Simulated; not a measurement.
# N4Cs2Sm2, r2SCAN: a self-consistent calculation at fixed positions

Program: an electronic-structure code (development build), plane waves with its own PAW datasets. The cell is a known structure type with other elements put in, at an estimated volume. It was generated, and needn't be a real material.

## Input

Lengths are in Å, energies in eV and positions fractional. Keys for the starting density, mixing and convergence are left out.

```yaml
crystal:
  lattice:
    - [1.848406, 3.201531, 0.0]
    - [-1.848406, 3.201531, 0.0]
    - [0.0, 0.0, 13.911421]
  atoms:
    - { symbol: "N", position: [0.3333, 0.3334, 0.43] }
    - { symbol: "N", position: [0.6666, 0.6667, 0.93] }
    - { symbol: "N", position: [0.3333, 0.3334, 0.07] }
    - { symbol: "N", position: [0.6667, 0.6667, 0.57] }
    - { symbol: Cs, position: [0.6667, 0.6666, 0.25] }
    - { symbol: Cs, position: [0.3334, 0.3333, 0.75] }
    - { symbol: Sm, position: [0.0, 0.0, 0.5] }
    - { symbol: Sm, position: [0.0, 0.0, 0.0] }
kpoints:
  mp_grid: { grid: [6, 6, 2], shift: [0.0, 0.0, 0.0] }
magnetization:
  spin_polarized: false
scf:
  occupations: { method: fermi_dirac }
  lower_state_search: standard
hamiltonian:
  pseudopotentials: { kind: paw }
  xc: r2scan
total_charge: 2
basis:
  ecutwfc: 500
```

## Result

- Free energy: -29438.7786 eV per cell, -3679.8473 eV per atom (its zero depends on the PAW datasets)
- Energy extrapolated to zero smearing: -29438.6609 eV per cell
- Valence electrons: 68
- k-points at the start of the run: 40
- Spin: not polarised

Electrons near each atom are the smooth valence density's integral over a sphere (radii in Å: N 1.02, Cs 1.40, Sm 1.40). The spheres may overlap, only waves up to 11 Å⁻¹ are summed, and the values aren't ionic charges.

| Atom | Electrons |
|---|---|
| N 1 | 4.54 |
| N 2 | 4.54 |
| N 3 | 4.54 |
| N 4 | 4.54 |
| Cs 5 | 6.64 |
| Cs 6 | 6.64 |
| Sm 7 | 13.73 |
| Sm 8 | 13.73 |

Long-wave Fourier components of the smooth valence density, as its integral over the cell times exp(-iG·r), in electrons:

| h k l | d, Å | Re | Im |
|---|---|---|---|
| 0 0 2 | 6.956 | 25.5 | 0.00 |
| 0 0 4 | 3.478 | 24.5 | 0.00 |
| 0 1 0 | 3.201 | 7.47 | 0.00 |
| 1 0 0 | 3.201 | 7.47 | 0.00 |
| 1 1 0 | 3.201 | 7.47 | 0.00 |
| 0 1 1 | 3.120 | 0.38 | 0.00 |
| 0 1 -1 | 3.120 | -0.38 | 0.00 |
| 1 0 1 | 3.120 | 0.38 | 0.00 |
| 1 0 -1 | 3.120 | -0.38 | 0.00 |
| 1 1 1 | 3.120 | -0.38 | 0.00 |
| 1 1 -1 | 3.120 | 0.38 | 0.00 |
| 0 1 2 | 2.908 | 15.2 | 0.00 |
| 0 1 -2 | 2.908 | 15.2 | 0.00 |
| 1 0 2 | 2.908 | 15.2 | 0.00 |

This state isn't known to be the ground state.
